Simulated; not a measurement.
# NaS2Cr, a composed functional: a self-consistent calculation at fixed positions

Program: an electronic-structure code (development build), plane waves with its own PAW datasets. The cell is strained, with displaced atoms. It was generated, and needn't be a real material.

## Input

Lengths are in Å, energies in eV and positions fractional. Keys for the starting density, mixing and convergence are left out.

```yaml
crystal:
  lattice:
    - [3.567396, 0.011754, 0.050521]
    - [-1.773519, 3.190344, 0.011275]
    - [-1.68743, 1.137086, 6.433487]
  atoms:
    - { symbol: Na, position: [0.483825, 0.470765, 0.47853] }
    - { symbol: S, position: [0.255736, 0.75687, 0.768087] }
    - { symbol: S, position: [0.787775, 0.288912, 0.218234] }
    - { symbol: Cr, position: [0.90807, 0.98239, 0.985902], spin: 3.0 }
kpoints:
  mp_grid: { grid: [4, 4, 2], shift: [0, 0, 0] }
magnetization:
  spin_polarized: true
scf:
  occupations: { method: gaussian, width: 0.1625 }
hamiltonian:
  pseudopotentials: { kind: paw }
  xc:
    exchange: pbe
    correlation: pbe
    exx: { coeff: 0.364, omega: 0.285 }
basis:
  ecutwfc: 420
```

## Result

The hybrid ran on the mesh above. Its free energy and density were then corrected to a 6×6×3 mesh, by adding the change that a PBE run showed between the two meshes.

- Free energy: -6672.9524 eV per cell, -1668.2381 eV per atom (its zero depends on the PAW datasets)
- Valence electrons: 35
- k-points at the start of the run: 20
- Spin: collinear
- Total spin moment of the cell: about 3.0 μB

Electrons near each atom are the smooth valence density's integral over a sphere (radii in Å: Na 1.40, S 1.32, Cr 1.40). The spheres may overlap, only waves up to 11 Å⁻¹ are summed, and the values aren't ionic charges. The spin moments are the program's own, from other spheres that don't overlap.

| Atom | Electrons | Spin moment, μB |
|---|---|---|
| Na 1 | 8.41 | 0.00 |
| S 2 | 5.41 | -0.12 |
| S 3 | 5.43 | -0.10 |
| Cr 4 | 13.01 | 2.91 |

Long-wave Fourier components of the smooth valence density, as the integral over the cell of the density times exp(-iG·r), in electrons:

| h k l | d, Å | Re | Im |
|---|---|---|---|
| 0 0 1 | 6.443 | 5.93 | 0.05 |
| 0 0 2 | 3.222 | 10.4 | 3.06 |
| 0 1 0 | 3.141 | 2.22 | -0.13 |
| 1 0 0 | 3.100 | 1.72 | 4.38 |
| 1 -1 -1 | 3.061 | 1.26 | 4.93 |
| 0 1 1 | 3.055 | 10.0 | 4.57 |
| 1 -1 0 | 2.969 | 9.56 | 3.61 |
| 1 0 -1 | 2.940 | 9.77 | 5.03 |
| 1 0 1 | 2.667 | 17.0 | 6.42 |
| 0 1 -1 | 2.637 | 18.6 | -0.23 |
| 1 -1 -2 | 2.597 | 17.6 | -0.05 |
| 0 1 2 | 2.492 | 1.51 | -0.29 |
| 1 -1 1 | 2.438 | 0.18 | 3.92 |
| 1 0 -2 | 2.387 | 0.04 | 4.41 |

This state isn't known to be the ground state. The atoms' spin moments are those before the correction to the finer mesh. A hybrid can settle in a wrong state on a partly filled d or f shell, so these values are doubtful.
